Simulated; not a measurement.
# Ge6Au6Pd, PBE: a self-consistent calculation at fixed positions

Program: an electronic-structure code (development build), plane waves with its own PAW datasets. The cell is a known structure type with other elements put in, then strained and with its atoms displaced. It was generated, and needn't be a real material.

## Input

Lengths are in Å, energies in eV and positions fractional. Keys for the starting density, mixing and convergence are left out.

```yaml
crystal:
  lattice:
    - [5.51889, 0.135608, -0.028468]
    - [-2.642005, 4.717417, 0.0599]
    - [-0.044547, 0.082512, 8.450585]
  atoms:
    - { symbol: Ge, position: [0.040512, 0.047857, 0.172408] }
    - { symbol: Ge, position: [0.024131, 0.974517, 0.85302] }
    - { symbol: Au, position: [0.50731, 0.003052, 0.281423] }
    - { symbol: Au, position: [0.530197, 0.47565, 0.277862] }
    - { symbol: Au, position: [0.034311, 0.517857, 0.237483] }
    - { symbol: Au, position: [0.978627, 0.461125, 0.7621] }
    - { symbol: Au, position: [0.561784, 0.518516, 0.765236] }
    - { symbol: Au, position: [0.464788, 0.961962, 0.763675] }
    - { symbol: Pd, position: [0.039422, 0.989082, 0.506332] }
    - { symbol: Ge, position: [0.29886, 0.655438, 0.013161] }
    - { symbol: Ge, position: [0.654674, 0.35885, 0.017978] }
    - { symbol: Ge, position: [0.320181, 0.6906, 0.517344] }
    - { symbol: Ge, position: [0.678456, 0.327859, 0.476051] }
kpoints:
  mp_grid: { grid: [4, 4, 2], shift: [0.5, 0.5, 0.0] }
magnetization:
  spin_polarized: false
scf:
  occupations: { method: fermi_dirac }
  lower_state_search: "off"
hamiltonian:
  pseudopotentials: { kind: paw }
  xc: pbe
basis:
  ecutwfc: 420
```

## Result

- Free energy: -111631.7847 eV per cell, -8587.0604 eV per atom (its zero depends on the PAW datasets)
- Energy extrapolated to zero smearing: -111631.7016 eV per cell
- Valence electrons: 216
- k-points at the start of the run: 16
- Spin: not polarised

Electrons near each atom are the smooth valence density's integral over a sphere (radii in Å: Ge 1.40, Au 1.40, Pd 1.40). The spheres may overlap, only waves up to 11 Å⁻¹ are summed, and the values aren't ionic charges.

| Atom | Electrons |
|---|---|
| Ge 1 | 12.81 |
| Ge 2 | 12.84 |
| Au 3 | 18.23 |
| Au 4 | 18.34 |
| Au 5 | 18.24 |
| Au 6 | 18.08 |
| Au 7 | 18.12 |
| Au 8 | 18.12 |
| Pd 9 | 17.05 |
| Ge 10 | 13.18 |
| Ge 11 | 13.12 |
| Ge 12 | 13.09 |
| Ge 13 | 13.57 |

Long-wave Fourier components of the smooth valence density, as its integral over the cell times exp(-iG·r), in electrons:

| h k l | d, Å | Re | Im |
|---|---|---|---|
| 0 0 1 | 8.449 | -3.34 | -3.06 |
| 1 0 0 | 4.881 | -12.5 | -5.11 |
| 0 1 0 | 4.780 | -16.5 | 1.41 |
| 1 -1 0 | 4.678 | -20.5 | -16.0 |
| 1 0 1 | 4.227 | 0.76 | 1.33 |
| 1 0 -1 | 4.226 | 5.23 | -2.65 |
| 0 0 2 | 4.224 | -36.2 | 12.8 |
| 0 1 1 | 4.196 | -19.0 | 0.85 |
| 1 -1 -1 | 4.126 | 0.89 | 1.72 |
| 0 1 -1 | 4.126 | 0.47 | -2.15 |
| 1 -1 1 | 4.060 | 0.38 | 2.64 |
| 0 1 2 | 3.197 | 9.67 | 5.38 |
| 1 0 2 | 3.195 | 1.45 | -17.7 |
| 1 0 -2 | 3.194 | 16.1 | 4.85 |

This state isn't known to be the ground state.
